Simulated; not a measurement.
# HoRb2Cl6, PBE: a self-consistent calculation at fixed positions

Program: an electronic-structure code (development build), plane waves with its own PAW datasets. The cell is a known structure type with other elements put in, then strained and with its atoms displaced. It was generated, and needn't be a real material.

## Input

Lengths are in Å, energies in eV and positions fractional. Keys for the starting density, mixing and convergence are left out.

```yaml
crystal:
  lattice:
    - [-0.127536, 5.064283, 4.784829]
    - [4.97715, -0.071294, 4.728587]
    - [5.016524, 5.047415, -0.110668]
  atoms:
    - { symbol: Ho, position: [0.005365, 0.987558, 0.011696] }
    - { symbol: Rb, position: [0.295367, 0.197169, 0.282254] }
    - { symbol: Rb, position: [0.745717, 0.757902, 0.803309] }
    - { symbol: Cl, position: [0.779355, 0.260077, 0.19217] }
    - { symbol: Cl, position: [0.226847, 0.789862, 0.233882] }
    - { symbol: Cl, position: [0.253564, 0.766398, 0.779728] }
    - { symbol: Cl, position: [0.761287, 0.20021, 0.79659] }
    - { symbol: Cl, position: [0.289443, 0.232139, 0.721035] }
    - { symbol: Cl, position: [0.713793, 0.814808, 0.283591] }
kpoints:
  mp_grid: { grid: [3, 3, 3], shift: [0.5, 0.0, 0.5] }
magnetization:
  spin_polarized: true
scf:
  occupations: { method: fermi_dirac }
hamiltonian:
  pseudopotentials: { kind: paw }
  xc: pbe
basis:
  ecutwfc: 420
```

## Result

- Free energy: -24344.4965 eV per cell, -2704.9441 eV per atom (its zero depends on the PAW datasets)
- Energy extrapolated to zero smearing: -24344.4552 eV per cell
- Valence electrons: 81
- k-points at the start of the run: 14
- Spin: collinear
- Total spin moment of the cell: about 5.0 μB

Electrons near each atom are the smooth valence density's integral over a sphere (radii in Å: Ho 1.40, Rb 1.40, Cl 1.28). The spheres may overlap, only waves up to 11 Å⁻¹ are summed, and the values aren't ionic charges. The spin moments are the program's own, from other spheres that don't overlap.

| Atom | Electrons | Spin moment, μB |
|---|---|---|
| Ho 1 | 19.60 | 4.06 |
| Rb 2 | 7.47 | 0.00 |
| Rb 3 | 7.46 | 0.00 |
| Cl 4 | 6.33 | 0.12 |
| Cl 5 | 6.35 | 0.10 |
| Cl 6 | 6.32 | 0.11 |
| Cl 7 | 6.31 | 0.12 |
| Cl 8 | 6.22 | 0.12 |
| Cl 9 | 6.35 | 0.09 |

Long-wave Fourier components of the smooth valence density, as its integral over the cell times exp(-iG·r), in electrons:

| h k l | d, Å | Re | Im |
|---|---|---|---|
| 1 0 0 | 5.830 | 15.3 | -0.37 |
| 0 0 1 | 5.809 | 22.1 | -1.42 |
| 0 1 0 | 5.740 | 27.0 | 1.33 |
| 1 1 1 | 5.634 | 21.8 | -0.88 |
| 1 0 1 | 5.091 | 16.8 | 3.39 |
| 0 1 1 | 5.058 | 15.2 | -0.69 |
| 1 1 0 | 4.810 | 14.9 | 1.04 |
| 1 -1 0 | 3.620 | 15.0 | -3.08 |
| 1 1 2 | 3.557 | 15.2 | -6.89 |
| 1 0 -1 | 3.546 | 17.3 | 4.61 |
| 0 1 -1 | 3.516 | 15.9 | 4.97 |
| 2 1 1 | 3.476 | 15.3 | -4.85 |
| 1 2 1 | 3.428 | 16.9 | 3.49 |
| 1 -1 -1 | 3.079 | 11.2 | -0.74 |

This state isn't known to be the ground state. An open f shell has many self-consistent states, and a run often ends in a higher one.
